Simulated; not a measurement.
# Pd3Cd3Pr3, PBE: a self-consistent calculation at fixed positions

Program: an electronic-structure code (development build), plane waves with its own PAW datasets. The cell is strained, with displaced atoms. It was generated, and needn't be a real material.

## Input

Lengths are in Å, energies in eV and positions fractional. Keys for the starting density, mixing and convergence are left out.

```yaml
crystal:
  lattice:
    - [7.825537, 0.125489, -0.124923]
    - [-3.804092, 6.597957, -0.021008]
    - [-0.06569, -0.050682, 4.165636]
  atoms:
    - { symbol: Pd, position: [0.333815, 0.678897, 0.02123] }
    - { symbol: Pd, position: [0.668084, 0.34195, 0.977626] }
    - { symbol: Cd, position: [0.264817, 0.000737, 0.008672] }
    - { symbol: Cd, position: [0.745251, 0.743519, 0.01098] }
    - { symbol: Cd, position: [0.991988, 0.249094, 0.007513] }
    - { symbol: Pd, position: [0.981637, 0.988422, 0.479225] }
    - { symbol: Pr, position: [0.582767, 0.987569, 0.499182] }
    - { symbol: Pr, position: [0.39892, 0.403066, 0.47694] }
    - { symbol: Pr, position: [0.004777, 0.580267, 0.500531] }
kpoints:
  mp_grid: { grid: [3, 3, 4], shift: [0.0, 0.0, 0.0] }
magnetization:
  spin_polarized: false
scf:
  occupations: { method: fermi_dirac }
  lower_state_search: "off"
hamiltonian:
  pseudopotentials: { kind: paw }
  xc: pbe
basis:
  ecutwfc: 420
```

## Result

- Free energy: -66489.3110 eV per cell, -7387.7012 eV per atom (its zero depends on the PAW datasets)
- Energy extrapolated to zero smearing: -66488.5762 eV per cell
- Valence electrons: 153
- k-points at the start of the run: 19
- Spin: not polarised

Electrons near each atom are the smooth valence density's integral over a sphere (radii in Å: Pd 1.40, Cd 1.40, Pr 1.40). The spheres may overlap, only waves up to 11 Å⁻¹ are summed, and the values aren't ionic charges.

| Atom | Electrons |
|---|---|
| Pd 1 | 17.30 |
| Pd 2 | 17.25 |
| Cd 3 | 18.80 |
| Cd 4 | 18.82 |
| Cd 5 | 18.81 |
| Pd 6 | 17.24 |
| Pr 7 | 10.38 |
| Pr 8 | 10.36 |
| Pr 9 | 10.36 |

Long-wave Fourier components of the smooth valence density, as its integral over the cell times exp(-iG·r), in electrons:

| h k l | d, Å | Re | Im |
|---|---|---|---|
| 1 0 0 | 6.838 | 8.81 | 1.64 |
| 0 1 0 | 6.657 | 10.5 | 2.03 |
| 1 -1 0 | 6.651 | 7.82 | 0.96 |
| 0 0 1 | 4.163 | 38.1 | -5.70 |
| 1 1 0 | 3.913 | 14.0 | -17.4 |
| 2 -1 0 | 3.910 | 14.6 | 23.0 |
| 1 -2 0 | 3.808 | 15.4 | -13.6 |
| 1 0 -1 | 3.620 | -5.08 | 1.68 |
| 0 1 -1 | 3.568 | -9.67 | 1.80 |
| 1 -1 -1 | 3.552 | -11.6 | 1.11 |
| 1 -1 1 | 3.506 | -5.34 | -5.79 |
| 1 0 1 | 3.495 | -11.5 | -1.29 |
| 0 1 1 | 3.492 | -3.63 | -2.16 |
| 2 0 0 | 3.419 | -2.97 | 6.61 |

This state isn't known to be the ground state.
